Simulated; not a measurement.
# Cs2Se2Sr2, r2SCANh: a self-consistent calculation at fixed positions

Program: an electronic-structure code (development build), plane waves with its own PAW datasets. The cell is a known structure type with other elements put in, then strained and with its atoms displaced. It was generated, and needn't be a real material.

## Input

Lengths are in Å, energies in eV and positions fractional. Keys for the starting density, mixing and convergence are left out.

```yaml
crystal:
  lattice:
    - [5.194791, 0.063084, -0.012773]
    - [0.063084, 5.160464, 0.05686]
    - [-0.0207, 0.092149, 8.434574]
  atoms:
    - { symbol: Cs, position: [0.240632, 0.248249, 0.650426] }
    - { symbol: Cs, position: [0.778354, 0.750549, 0.359814] }
    - { symbol: Se, position: [0.230208, 0.227719, 0.201622] }
    - { symbol: Se, position: [0.79396, 0.791836, 0.784689] }
    - { symbol: Sr, position: [0.75395, 0.2508, 0.021155] }
    - { symbol: Sr, position: [0.253214, 0.764158, 0.992372] }
kpoints:
  mp_grid: { grid: [2, 2, 1], shift: [0, 0, 0] }
magnetization:
  spin_polarized: false
scf:
  occupations: { method: methfessel_paxton, width: 0.0542 }
hamiltonian:
  pseudopotentials: { kind: paw }
  xc: r2scanh
basis:
  ecutwfc: 500
```

## Result

The hybrid ran on the mesh above. Its free energy and density were then corrected to a 4×4×2 mesh, by adding the change that an r2SCAN run showed between the two meshes.

- Free energy: -29443.7840 eV per cell, -4907.2973 eV per atom (its zero depends on the PAW datasets)
- Valence electrons: 70
- k-points at the start of the run: 4
- Spin: not polarised

Electrons near each atom are the smooth valence density's integral over a sphere (radii in Å: Cs 1.40, Se 1.40, Sr 1.40). The spheres may overlap, only waves up to 11 Å⁻¹ are summed, and the values aren't ionic charges.

| Atom | Electrons |
|---|---|
| Cs 1 | 6.69 |
| Cs 2 | 6.70 |
| Se 3 | 15.09 |
| Se 4 | 15.04 |
| Sr 5 | 8.11 |
| Sr 6 | 8.11 |

Long-wave Fourier components of the smooth valence density, as its integral over the cell times exp(-iG·r), in electrons:

| h k l | d, Å | Re | Im |
|---|---|---|---|
| 0 0 1 | 8.433 | 16.1 | -0.10 |
| 1 0 0 | 5.194 | 7.04 | -0.39 |
| 0 1 0 | 5.158 | 6.32 | -0.26 |
| 0 1 1 | 4.444 | -16.4 | 0.33 |
| 1 0 -1 | 4.433 | 16.5 | -2.92 |
| 1 0 1 | 4.412 | -15.4 | 0.10 |
| 0 1 -1 | 4.358 | 20.0 | -3.01 |
| 0 0 2 | 4.216 | -12.7 | -2.98 |
| 1 1 0 | 3.705 | -19.6 | 2.81 |
| 1 -1 0 | 3.616 | 21.6 | -1.15 |
| 1 1 1 | 3.408 | 1.16 | -0.23 |
| 1 1 -1 | 3.377 | 17.5 | -1.04 |
| 1 -1 -1 | 3.347 | -8.02 | -0.88 |
| 1 -1 1 | 3.300 | -9.02 | 0.79 |

This state isn't known to be the ground state.
